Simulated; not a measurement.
# CoPt2Cr, r2SCAN0: a self-consistent calculation at fixed positions

Program: an electronic-structure code (development build), plane waves with its own PAW datasets. The cell matches entry 1525473 of the Crystallography Open Database, at 1.015 times its volume per atom.

## Input

Lengths are in Å, energies in eV and positions fractional. Keys for the starting density, mixing and convergence are left out.

```yaml
crystal:
  lattice:
    - [3.837553, 0.0, 0.0]
    - [0.0, 3.837553, 0.0]
    - [0.0, 0.0, 3.764199]
  atoms:
    - { symbol: Co, position: [0.5, 0.5, 0.0] }
    - { symbol: Pt, position: [0.0, 0.5, 0.5] }
    - { symbol: Pt, position: [0.5, 0.0, 0.5] }
    - { symbol: Cr, position: [0.0, 0.0, 0.0] }
kpoints:
  mp_grid: { grid: [3, 3, 3], shift: [0, 0, 0] }
magnetization:
  spin_polarized: false
scf:
  occupations: { method: cold, width: 0.0362 }
hamiltonian:
  pseudopotentials: { kind: paw }
  xc: r2scan0
basis:
  ecutwfc: 500
```

## Result

The hybrid ran on the mesh above. Its free energy and density were then corrected to a 5×5×5 mesh, by adding the change that an r2SCAN run showed between the two meshes.

- Free energy: -33573.3640 eV per cell, -8393.3410 eV per atom (its zero depends on the PAW datasets)
- Valence electrons: 67
- k-points at the start of the run: 6
- Spin: not polarised

Electrons near each atom are the smooth valence density's integral over a sphere (radii in Å: Co 1.39, Pt 1.40, Cr 1.40). The spheres may overlap, only waves up to 11 Å⁻¹ are summed, and the values aren't ionic charges.

| Atom | Electrons |
|---|---|
| Co 1 | 16.75 |
| Pt 2 | 17.24 |
| Pt 3 | 17.24 |
| Cr 4 | 13.36 |

Long-wave Fourier components of the smooth valence density, as its integral over the cell times exp(-iG·r), in electrons:

| h k l | d, Å | Re | Im |
|---|---|---|---|
| 0 1 0 | 3.838 | -3.30 | 0.00 |
| 1 0 0 | 3.838 | -3.30 | 0.00 |
| 0 0 1 | 3.764 | -1.32 | 0.00 |
| 1 1 0 | 2.714 | 1.00 | 0.00 |
| 1 -1 0 | 2.714 | 1.00 | 0.00 |
| 0 1 1 | 2.687 | -3.31 | 0.00 |
| 0 1 -1 | 2.687 | -3.31 | 0.00 |
| 1 0 1 | 2.687 | -3.31 | 0.00 |
| 1 0 -1 | 2.687 | -3.31 | 0.00 |
| 1 1 1 | 2.201 | 32.4 | 0.00 |
| 1 1 -1 | 2.201 | 32.4 | 0.00 |
| 1 -1 1 | 2.201 | 32.4 | 0.00 |
| 1 -1 -1 | 2.201 | 32.4 | 0.00 |
| 0 2 0 | 1.919 | 27.3 | 0.00 |

This state isn't known to be the ground state.
